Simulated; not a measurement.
# S2CuTi, r2SCAN +U: a self-consistent calculation at fixed positions

Program: an electronic-structure code (development build), plane waves with its own PAW datasets. The cell is a known structure type with other elements put in, at an estimated volume. It was generated, and needn't be a real material.

## Input

Lengths are in Å, energies in eV and positions fractional. Keys for the starting density, mixing and convergence are left out.

```yaml
crystal:
  lattice:
    - [1.74297218, 3.01891571, 0.0]
    - [-1.74297218, 3.01891571, 0.0]
    - [0.0, -2.01260717, 6.23572504]
  atoms:
    - { symbol: S, position: [0.735, 0.735, 0.205], spin: 0.0 }
    - { symbol: S, position: [0.2579, 0.2579, 0.7737], spin: 0.0 }
    - { symbol: Cu, position: [0.8517, 0.8517, 0.5551], spin: 1.0 }
    - { symbol: Ti, position: [0.0, 0.0, 0.0], spin: -1.0 }
kpoints:
  mp_grid: { grid: [6, 6, 3], shift: [0.5, 0.5, 0.0] }
magnetization:
  spin_polarized: true
scf:
  occupations: { method: fermi_dirac, width: 0.0284 }
hamiltonian:
  pseudopotentials: { kind: paw }
  xc: r2scan
  hubbard:
    projectors: all-electron-ortho-atomic
    sites:
      - { species: Cu, l: d, u_eff: 1.51 }
      - { species: Ti, l: d, u_eff: 6.02 }
basis:
  ecutwfc: 500
```

## Result

- Free energy: -10947.1415 eV per cell, -2736.7854 eV per atom (its zero depends on the PAW datasets)
- Energy extrapolated to zero smearing: -10947.1415 eV per cell
- Valence electrons: 43
- k-points at the start of the run: 54 (the crystal's symmetry wasn't imposed)
- Spin: collinear
- Total spin moment of the cell: about -1.0 μB

Electrons near each atom are the smooth valence density's integral over a sphere (radii in Å: S 1.32, Cu 1.40, Ti 1.40). The spheres may overlap, only waves up to 11 Å⁻¹ are summed, and the values aren't ionic charges. The spin moments are the program's own, from other spheres that don't overlap.

| Atom | Electrons | Spin moment, μB |
|---|---|---|
| S 1 | 5.71 | 0.03 |
| S 2 | 5.68 | 0.02 |
| Cu 3 | 18.63 | 0.01 |
| Ti 4 | 11.05 | -0.85 |

Long-wave Fourier components of the smooth valence density, as its integral over the cell times exp(-iG·r), in electrons:

| h k l | d, Å | Re | Im |
|---|---|---|---|
| 0 0 1 | 6.236 | -4.18 | 6.10 |
| 0 0 2 | 3.118 | 13.8 | -10.2 |
| 0 1 0 | 2.980 | 15.5 | 11.7 |
| 1 0 0 | 2.980 | 15.4 | 11.7 |
| 1 1 -1 | 2.980 | 15.4 | -11.7 |
| 1 1 0 | 2.873 | -2.11 | 13.5 |
| 0 1 -1 | 2.873 | -2.02 | -13.5 |
| 1 0 -1 | 2.873 | -2.11 | -13.5 |
| 0 1 1 | 2.536 | -1.41 | -7.08 |
| 1 0 1 | 2.536 | -1.30 | -7.08 |
| 1 1 -2 | 2.536 | -1.29 | 7.08 |
| 1 1 1 | 2.349 | 3.91 | -12.9 |
| 0 1 -2 | 2.349 | 4.08 | 12.9 |
| 1 0 -2 | 2.349 | 3.91 | 12.9 |

This state isn't known to be the ground state.
